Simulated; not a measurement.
# As, B3LYP: a self-consistent calculation at fixed positions

Program: an electronic-structure code (development build), plane waves with its own PAW datasets. The system is an isolated atom, molecule or cluster in a periodic box.

## Input

Lengths are in Å, energies in eV and positions fractional. Keys for the starting density, mixing and convergence are left out.

```yaml
crystal:
  lattice:
    - [7.935802, 0.0, 0.0]
    - [0.0, 7.935802, 0.0]
    - [0.0, 0.0, 7.935802]
  atoms:
    - { symbol: As, position: [0.5, 0.5, 0.5], spin: 3.0 }
kpoints:
  mp_grid: { grid: [1, 1, 1], shift: [0, 0, 0] }
magnetization:
  spin_polarized: true
scf:
  occupations: { method: fermi_dirac }
hamiltonian:
  pseudopotentials: { kind: paw }
  xc: b3lyp
basis:
  ecutwfc: 420
```

## Result

- Free energy: -4863.1072 eV per cell, -4863.1072 eV per atom (its zero depends on the PAW datasets)
- Energy extrapolated to zero smearing: -4863.1072 eV per cell
- Valence electrons: 15
- k-points at the start of the run: 1
- Spin: collinear
- Total spin moment of the cell: about 3.0 μB

Electrons near each atom are the smooth valence density's integral over a sphere (radii in Å: As 1.40). The spheres may overlap, only waves up to 11 Å⁻¹ are summed, and the values aren't ionic charges. The spin moments are the program's own, from other spheres that don't overlap.

| Atom | Electrons | Spin moment, μB |
|---|---|---|
| As 1 | 13.47 | 2.99 |

Long-wave Fourier components of the smooth valence density, as its integral over the cell times exp(-iG·r), in electrons:

| h k l | d, Å | Re | Im |
|---|---|---|---|
| 0 0 1 | 7.936 | -14.0 | 0.00 |
| 0 1 0 | 7.936 | -14.0 | 0.00 |
| 1 0 0 | 7.936 | -14.0 | 0.00 |
| 0 1 1 | 5.612 | 13.1 | 0.00 |
| 0 1 -1 | 5.612 | 13.1 | 0.00 |
| 1 0 1 | 5.612 | 13.1 | 0.00 |
| 1 0 -1 | 5.612 | 13.1 | 0.00 |
| 1 1 0 | 5.612 | 13.1 | 0.00 |
| 1 -1 0 | 5.612 | 13.1 | 0.00 |
| 1 1 1 | 4.582 | -12.3 | 0.00 |
| 1 1 -1 | 4.582 | -12.3 | 0.00 |
| 1 -1 1 | 4.582 | -12.3 | 0.00 |
| 1 -1 -1 | 4.582 | -12.3 | 0.00 |
| 0 0 2 | 3.968 | 11.6 | 0.00 |

This state isn't known to be the ground state.
